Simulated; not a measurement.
# O4Ag2Ga2, PBE: a self-consistent calculation at fixed positions

Program: an electronic-structure code (development build), plane waves with its own PAW datasets. The cell is strained, with displaced atoms. It was generated, and needn't be a real material.

## Input

Lengths are in Å, energies in eV and positions fractional. Keys for the starting density, mixing and convergence are left out.

```yaml
crystal:
  lattice:
    - [3.097034, 0.020449, 0.004059]
    - [-1.530808, 2.654373, -0.002884]
    - [0.016566, -0.004027, 12.490731]
  atoms:
    - { symbol: O, position: [0.388978, 0.67123, 0.082244] }
    - { symbol: O, position: [0.612234, 0.285828, 0.572496] }
    - { symbol: O, position: [0.349168, 0.653301, 0.42306] }
    - { symbol: O, position: [0.731839, 0.395877, 0.927339] }
    - { symbol: Ag, position: [0.385783, 0.695987, 0.248107] }
    - { symbol: Ag, position: [0.653892, 0.313708, 0.743669] }
    - { symbol: Ga, position: [0.006712, 0.984252, 0.999635] }
    - { symbol: Ga, position: [0.036787, 0.979195, 0.503926] }
kpoints:
  mp_grid: { grid: [7, 7, 2], shift: [0.5, 0.0, 0.0] }
magnetization:
  spin_polarized: false
scf:
  occupations: { method: fermi_dirac, width: 0.0484 }
  lower_state_search: "off"
hamiltonian:
  pseudopotentials: { kind: paw }
  xc: pbe
basis:
  ecutwfc: 420
```

## Result

- Free energy: -25015.8650 eV per cell, -3126.9831 eV per atom (its zero depends on the PAW datasets)
- Energy extrapolated to zero smearing: -25015.8643 eV per cell
- Valence electrons: 88
- k-points at the start of the run: 50
- Spin: not polarised

Electrons near each atom are the smooth valence density's integral over a sphere (radii in Å: O 0.95, Ag 1.40, Ga 1.40). The spheres may overlap, only waves up to 11 Å⁻¹ are summed, and the values aren't ionic charges.

| Atom | Electrons |
|---|---|
| O 1 | 5.70 |
| O 2 | 5.77 |
| O 3 | 5.69 |
| O 4 | 5.71 |
| Ag 5 | 18.06 |
| Ag 6 | 17.96 |
| Ga 7 | 12.85 |
| Ga 8 | 12.98 |

Long-wave Fourier components of the smooth valence density, as the integral over the cell of the density times exp(-iG·r), in electrons:

| h k l | d, Å | Re | Im |
|---|---|---|---|
| 0 0 1 | 12.491 | -0.60 | -0.17 |
| 0 0 2 | 6.245 | 2.17 | -2.45 |
| 0 0 3 | 4.164 | 0.75 | 0.74 |
| 0 0 4 | 3.123 | 38.0 | 2.14 |
| 1 0 0 | 2.693 | -7.83 | 0.41 |
| 0 1 0 | 2.664 | -0.06 | 2.64 |
| 1 -1 0 | 2.662 | -0.38 | -2.48 |
| 1 0 1 | 2.634 | -20.4 | 6.41 |
| 1 0 -1 | 2.631 | 24.7 | -0.37 |
| 0 1 -1 | 2.606 | -28.6 | 1.98 |
| 0 1 1 | 2.605 | 25.5 | 1.54 |
| 1 -1 1 | 2.605 | 27.7 | 0.07 |
| 1 -1 -1 | 2.602 | -25.8 | 4.82 |
| 0 0 5 | 2.498 | -1.87 | 2.13 |

This state isn't known to be the ground state.
